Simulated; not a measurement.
# Ir3Zr3Sm3, r2SCAN: a self-consistent calculation at fixed positions

Program: an electronic-structure code (development build), plane waves with its own PAW datasets. The cell is a known structure type with other elements put in, at an estimated volume. It was generated, and needn't be a real material.

## Input

Lengths are in Å, energies in eV and positions fractional. Keys for the starting density, mixing and convergence are left out.

```yaml
crystal:
  lattice:
    - [7.548595, 0.0, 0.0]
    - [-3.774298, 6.537279, 0.0]
    - [0.0, 0.0, 3.775329]
  atoms:
    - { symbol: Ir, position: [0.0, 0.0, 0.5] }
    - { symbol: Zr, position: [0.602, 0.0, 0.5] }
    - { symbol: Zr, position: [0.398, 0.398, 0.5] }
    - { symbol: Zr, position: [0.0, 0.602, 0.5] }
    - { symbol: Sm, position: [0.265, 0.0, 0.0] }
    - { symbol: Sm, position: [0.735, 0.735, 0.0] }
    - { symbol: Sm, position: [0.0, 0.265, 0.0] }
    - { symbol: Ir, position: [0.3333, 0.6667, 0.0] }
    - { symbol: Ir, position: [0.6667, 0.3333, 0.0] }
kpoints:
  mp_grid: { grid: [3, 3, 5], shift: [0.0, 0.0, 0.0] }
magnetization:
  spin_polarized: false
scf:
  occupations: { method: gaussian, width: 0.0325 }
  lower_state_search: standard
hamiltonian:
  pseudopotentials: { kind: paw }
  xc: r2scan
basis:
  ecutwfc: 500
```

## Result

- Free energy: -73193.5736 eV per cell, -8132.6193 eV per atom (its zero depends on the PAW datasets)
- Energy extrapolated to zero smearing: -73193.5670 eV per cell
- Valence electrons: 135
- k-points at the start of the run: 12
- Spin: not polarised

Electrons near each atom are the smooth valence density's integral over a sphere (radii in Å: Ir 1.40, Zr 1.40, Sm 1.40). The spheres may overlap, only waves up to 11 Å⁻¹ are summed, and the values aren't ionic charges.

| Atom | Electrons |
|---|---|
| Ir 1 | 16.33 |
| Zr 2 | 9.97 |
| Zr 3 | 9.97 |
| Zr 4 | 9.97 |
| Sm 5 | 14.09 |
| Sm 6 | 14.09 |
| Sm 7 | 14.09 |
| Ir 8 | 16.08 |
| Ir 9 | 16.08 |

Long-wave Fourier components of the smooth valence density, as its integral over the cell times exp(-iG·r), in electrons:

| h k l | d, Å | Re | Im |
|---|---|---|---|
| 0 1 0 | 6.537 | 5.05 | 0.00 |
| 1 0 0 | 6.537 | 5.05 | 0.00 |
| 1 -1 0 | 6.537 | 5.03 | 0.00 |
| 0 0 1 | 3.775 | 21.6 | 0.00 |
| 1 1 0 | 3.774 | 14.2 | -7.02 |
| 1 -2 0 | 3.774 | 14.2 | -7.02 |
| 2 -1 0 | 3.774 | 14.2 | 7.02 |
| 0 1 1 | 3.269 | -10.2 | 0.00 |
| 0 1 -1 | 3.269 | -10.2 | 0.00 |
| 1 0 1 | 3.269 | -10.2 | 0.00 |
| 1 0 -1 | 3.269 | -10.2 | 0.00 |
| 1 -1 1 | 3.269 | -10.2 | 0.00 |
| 1 -1 -1 | 3.269 | -10.2 | 0.00 |
| 0 2 0 | 3.269 | 1.06 | 0.00 |

This state isn't known to be the ground state.
